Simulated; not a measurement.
# Tl3Y3Mg3, a composed functional: a self-consistent calculation at fixed positions

Program: an electronic-structure code (development build), plane waves with its own PAW datasets. The cell matches entry 7222790 of the Crystallography Open Database, at 0.990 times its volume per atom.

## Input

Lengths are in Å, energies in eV and positions fractional. Keys for the starting density, mixing and convergence are left out.

```yaml
crystal:
  lattice:
    - [3.739893, 6.477684, 0.0]
    - [-3.739893, 6.477684, 0.0]
    - [0.0, 0.0, 4.583051]
  atoms:
    - { symbol: Tl, position: [0.3333, 0.3334, 0.5] }
    - { symbol: Tl, position: [0.6667, 0.6666, 0.5] }
    - { symbol: "Y", position: [0.5712, 0.4288, 0.0] }
    - { symbol: "Y", position: [0.4288, 0.0, 0.0] }
    - { symbol: "Y", position: [0.0, 0.5712, 0.0] }
    - { symbol: Tl, position: [0.0, 0.0, 0.0] }
    - { symbol: Mg, position: [0.2442, 0.7558, 0.5] }
    - { symbol: Mg, position: [0.7558, 0.0, 0.5] }
    - { symbol: Mg, position: [0.0, 0.2442, 0.5] }
kpoints:
  mp_grid: { grid: [3, 3, 4], shift: [0.0, 0.0, 0.5] }
magnetization:
  spin_polarized: false
scf:
  occupations: { method: fermi_dirac }
  lower_state_search: "off"
hamiltonian:
  pseudopotentials: { kind: paw }
  xc: { exchange: r2scan, correlation: pbesol }
basis:
  ecutwfc: 500
```

## Result

- Free energy: -51807.3684 eV per cell, -5756.3743 eV per atom (its zero depends on the PAW datasets)
- Energy extrapolated to zero smearing: -51807.3523 eV per cell
- Valence electrons: 102
- k-points at the start of the run: 8
- Spin: not polarised

Electrons near each atom are the smooth valence density's integral over a sphere (radii in Å: Tl 1.40, Y 1.40, Mg 1.40). The spheres may overlap, only waves up to 11 Å⁻¹ are summed, and the values aren't ionic charges.

| Atom | Electrons |
|---|---|
| Tl 1 | 11.59 |
| Tl 2 | 11.59 |
| Y 3 | 8.76 |
| Y 4 | 8.76 |
| Y 5 | 8.76 |
| Tl 6 | 11.54 |
| Mg 7 | 8.96 |
| Mg 8 | 8.96 |
| Mg 9 | 8.96 |

Long-wave Fourier components of the smooth valence density, as its integral over the cell times exp(-iG·r), in electrons:

| h k l | d, Å | Re | Im |
|---|---|---|---|
| 0 1 0 | 6.478 | 2.39 | 0.00 |
| 1 0 0 | 6.478 | 2.40 | 0.00 |
| 1 1 0 | 6.478 | 2.40 | 0.00 |
| 0 0 1 | 4.583 | -12.1 | 0.00 |
| 0 1 1 | 3.741 | 3.63 | 0.00 |
| 0 1 -1 | 3.741 | 3.63 | 0.00 |
| 1 0 1 | 3.741 | 3.62 | 0.00 |
| 1 0 -1 | 3.741 | 3.62 | 0.00 |
| 1 1 1 | 3.741 | 3.62 | 0.00 |
| 1 1 -1 | 3.741 | 3.62 | 0.00 |
| 1 -1 0 | 3.740 | 11.1 | 4.33 |
| 1 2 0 | 3.740 | 11.1 | 4.33 |
| 2 1 0 | 3.740 | 11.1 | -4.33 |
| 0 2 0 | 3.239 | 5.30 | 0.00 |

This state isn't known to be the ground state.
